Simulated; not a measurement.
# GdRbO2, PBE: a self-consistent calculation at fixed positions

Program: an electronic-structure code (development build), plane waves with its own PAW datasets. The cell is a known structure type with other elements put in, at an estimated volume. It was generated, and needn't be a real material.

## Input

Lengths are in Å, energies in eV and positions fractional. Keys for the starting density, mixing and convergence are left out.

```yaml
crystal:
  lattice:
    - [3.71980448, 0.0, 0.0]
    - [-1.85990224, 3.22144631, 0.0]
    - [0.0, -2.14762719, 6.51306012]
  atoms:
    - { symbol: Gd, position: [0.5, 0.0, 0.5], spin: 7, spin_axis: [1.0, 0.0, 0.0] }
    - { symbol: Rb, position: [0.0, 0.0, 0.0] }
    - { symbol: O, position: [0.22, 0.44, 0.66] }
    - { symbol: O, position: [0.78, 0.56, 0.34] }
kpoints:
  mp_grid: { grid: [6, 6, 3], shift: [0.0, 0.0, 0.5] }
magnetization:
  noncollinear: true
  spin_orbit: false
  spin_spiral: { q: [0.5, 0.0, 0.0] }
scf:
  occupations: { method: fermi_dirac }
hamiltonian:
  pseudopotentials: { kind: paw }
  xc: pbe
basis:
  ecutwfc: 420
```

## Result

- Free energy: -13739.7825 eV per cell, -3434.9456 eV per atom (its zero depends on the PAW datasets)
- Energy extrapolated to zero smearing: -13739.7825 eV per cell
- Valence electrons: 39
- k-points at the start of the run: 56
- Spin: spinor wavefunctions

Electrons near each atom are the smooth valence density's integral over a sphere (radii in Å: Gd 1.40, Rb 1.40, O 0.95). The spheres may overlap, only waves up to 11 Å⁻¹ are summed, and the values aren't ionic charges. The spin moments are the program's own, under a smooth weight round each atom that overlaps its neighbours', so an atom can show some of a neighbour's spin and they needn't add up to the total. Each is in the spiral's frame at its atom.

| Atom | Electrons | Spin moment (x, y, z), μB |
|---|---|---|
| Gd 1 | 15.74 | 6.63, 0.00, 0.00 |
| Rb 2 | 7.48 | 0.00, 0.00, 0.00 |
| O 3 | 5.62 | 0.02, 0.03, 0.00 |
| O 4 | 5.62 | 0.02, -0.03, 0.00 |

Long-wave Fourier components of the smooth valence density, as its integral over the cell times exp(-iG·r), in electrons:

| h k l | d, Å | Re | Im |
|---|---|---|---|
| 0 0 1 | 6.513 | -14.5 | 0.00 |
| 0 0 2 | 3.256 | 11.6 | 0.00 |
| 0 1 -1 | 3.179 | -4.62 | 0.00 |
| 1 0 0 | 3.179 | -4.62 | 0.00 |
| 1 -1 0 | 3.179 | -4.62 | 0.00 |
| 0 1 0 | 3.059 | 6.21 | 0.00 |
| 1 0 -1 | 3.059 | 6.21 | 0.00 |
| 1 -1 1 | 3.059 | 6.21 | 0.00 |
| 0 1 -2 | 2.689 | 19.3 | 0.00 |
| 1 0 1 | 2.689 | 19.3 | 0.00 |
| 1 -1 -1 | 2.689 | 19.3 | 0.00 |
| 0 1 1 | 2.486 | 0.66 | 0.00 |
| 1 0 -2 | 2.486 | 0.66 | 0.00 |
| 1 -1 2 | 2.486 | 0.66 | 0.00 |

This state isn't known to be the ground state.
